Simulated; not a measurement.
# LaSi3Ir, r2SCAN: a self-consistent calculation at fixed positions

Program: an electronic-structure code (development build), plane waves with its own PAW datasets. The cell is strained, with displaced atoms. It was generated, and needn't be a real material.

## Input

Lengths are in Å, energies in eV and positions fractional. Keys for the starting density, mixing and convergence are left out.

```yaml
crystal:
  lattice:
    - [0.078092, 4.238903, -0.025421]
    - [4.367371, 0.078092, 0.003578]
    - [2.218621, 2.187703, -4.989166]
  atoms:
    - { symbol: La, position: [0.053456, 0.051704, 0.927745] }
    - { symbol: Si, position: [0.732238, 0.276366, 0.504213] }
    - { symbol: Si, position: [0.273509, 0.754582, 0.456955] }
    - { symbol: Ir, position: [0.654259, 0.614372, 0.669418] }
    - { symbol: Si, position: [0.323953, 0.443708, 0.199369] }
kpoints:
  mp_grid: { grid: [5, 5, 4], shift: [0.5, 0.5, 0.5] }
magnetization:
  spin_polarized: false
scf:
  occupations: { method: gaussian, width: 0.2103 }
  lower_state_search: "off"
hamiltonian:
  pseudopotentials: { kind: paw }
  xc: r2scan
basis:
  ecutwfc: 500
```

## Result

- Free energy: -20132.6870 eV per cell, -4026.5374 eV per atom (its zero depends on the PAW datasets)
- Energy extrapolated to zero smearing: -20132.6697 eV per cell
- Valence electrons: 40
- k-points at the start of the run: 50
- Spin: not polarised

Electrons near each atom are the smooth valence density's integral over a sphere (radii in Å: La 1.40, Si 1.40, Ir 1.40). The spheres may overlap, only waves up to 11 Å⁻¹ are summed, and the values aren't ionic charges.

| Atom | Electrons |
|---|---|
| La 1 | 8.26 |
| Si 2 | 4.28 |
| Si 3 | 3.73 |
| Ir 4 | 16.58 |
| Si 5 | 3.48 |

Long-wave Fourier components of the smooth valence density, as its integral over the cell times exp(-iG·r), in electrons:

| h k l | d, Å | Re | Im |
|---|---|---|---|
| 0 0 1 | 4.978 | -4.38 | 12.4 |
| 0 1 0 | 4.001 | -5.98 | 5.67 |
| 0 1 1 | 3.995 | 2.94 | -9.95 |
| 1 0 1 | 3.915 | -1.75 | -10.2 |
| 1 0 0 | 3.882 | -2.88 | 6.55 |
| 1 1 1 | 3.097 | 12.4 | 3.36 |
| 1 -1 0 | 2.986 | 12.2 | -1.99 |
| 0 1 -1 | 2.644 | 10.3 | 0.12 |
| 0 1 2 | 2.639 | 10.8 | 4.82 |
| 1 1 2 | 2.638 | -2.23 | 5.65 |
| 1 0 2 | 2.628 | 11.3 | 2.88 |
| 1 1 0 | 2.621 | 2.77 | -9.90 |
| 1 0 -1 | 2.598 | 11.4 | -1.84 |
| 1 -1 1 | 2.572 | 2.26 | 9.32 |

This state isn't known to be the ground state.
